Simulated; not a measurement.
# Fe4Al4, PBE: a self-consistent calculation at fixed positions

Program: an electronic-structure code (development build), plane waves with its own PAW datasets. The cell is disordered. It was generated, and needn't be a real material.

## Input

Lengths are in Å, energies in eV and positions fractional. Keys for the starting density, mixing and convergence are left out.

```yaml
crystal:
  lattice:
    - [5.603601, 0.772298, -0.43714]
    - [0.811652, 4.853772, 0.999783]
    - [0.319202, -1.123871, 3.705794]
  atoms:
    - { symbol: Fe, position: [0.082684, 0.482537, 0.671945] }
    - { symbol: Fe, position: [0.207313, 0.981804, 0.763928] }
    - { symbol: Fe, position: [0.430608, 0.730265, 0.248899] }
    - { symbol: Fe, position: [0.58595, 0.430761, 0.725806] }
    - { symbol: Al, position: [0.99117, 0.840461, 0.272633] }
    - { symbol: Al, position: [0.842851, 0.318667, 0.226467] }
    - { symbol: Al, position: [0.469426, 0.185497, 0.168753] }
    - { symbol: Al, position: [0.666973, 0.934461, 0.660156] }
kpoints:
  mp_grid: { grid: [4, 4, 5], shift: [0.5, 0.5, 0.5] }
magnetization:
  spin_polarized: false
scf:
  occupations: { method: fermi_dirac }
  lower_state_search: "off"
hamiltonian:
  pseudopotentials: { kind: paw }
  xc: pbe
basis:
  ecutwfc: 420
```

## Result

- Free energy: -20069.0065 eV per cell, -2508.6258 eV per atom (its zero depends on the PAW datasets)
- Energy extrapolated to zero smearing: -20068.7834 eV per cell
- Valence electrons: 76
- k-points at the start of the run: 40
- Spin: not polarised

Electrons near each atom are the smooth valence density's integral over a sphere (radii in Å: Fe 1.40, Al 1.40). The spheres may overlap, only waves up to 11 Å⁻¹ are summed, and the values aren't ionic charges.

| Atom | Electrons |
|---|---|
| Fe 1 | 15.65 |
| Fe 2 | 15.85 |
| Fe 3 | 16.05 |
| Fe 4 | 16.05 |
| Al 5 | 2.63 |
| Al 6 | 2.60 |
| Al 7 | 2.70 |
| Al 8 | 2.65 |

Long-wave Fourier components of the smooth valence density, as its integral over the cell times exp(-iG·r), in electrons:

| h k l | d, Å | Re | Im |
|---|---|---|---|
| 1 0 0 | 5.453 | -8.95 | -16.6 |
| 0 1 0 | 4.815 | -12.0 | 7.03 |
| 1 1 0 | 4.231 | 12.7 | -17.9 |
| 0 0 1 | 3.874 | -6.97 | 21.9 |
| 1 -1 0 | 3.200 | -5.45 | -3.85 |
| 1 0 -1 | 3.175 | -8.84 | -11.7 |
| 1 0 1 | 3.142 | 2.15 | 12.6 |
| 0 1 -1 | 3.128 | -7.78 | 8.50 |
| 1 1 -1 | 2.963 | 5.62 | -2.62 |
| 0 1 1 | 2.920 | 22.8 | -6.33 |
| 1 1 1 | 2.762 | 1.74 | -3.13 |
| 2 0 0 | 2.727 | 8.64 | -16.0 |
| 2 1 0 | 2.713 | -32.0 | 14.2 |
| 1 -1 1 | 2.517 | 25.6 | 0.62 |

This state isn't known to be the ground state.
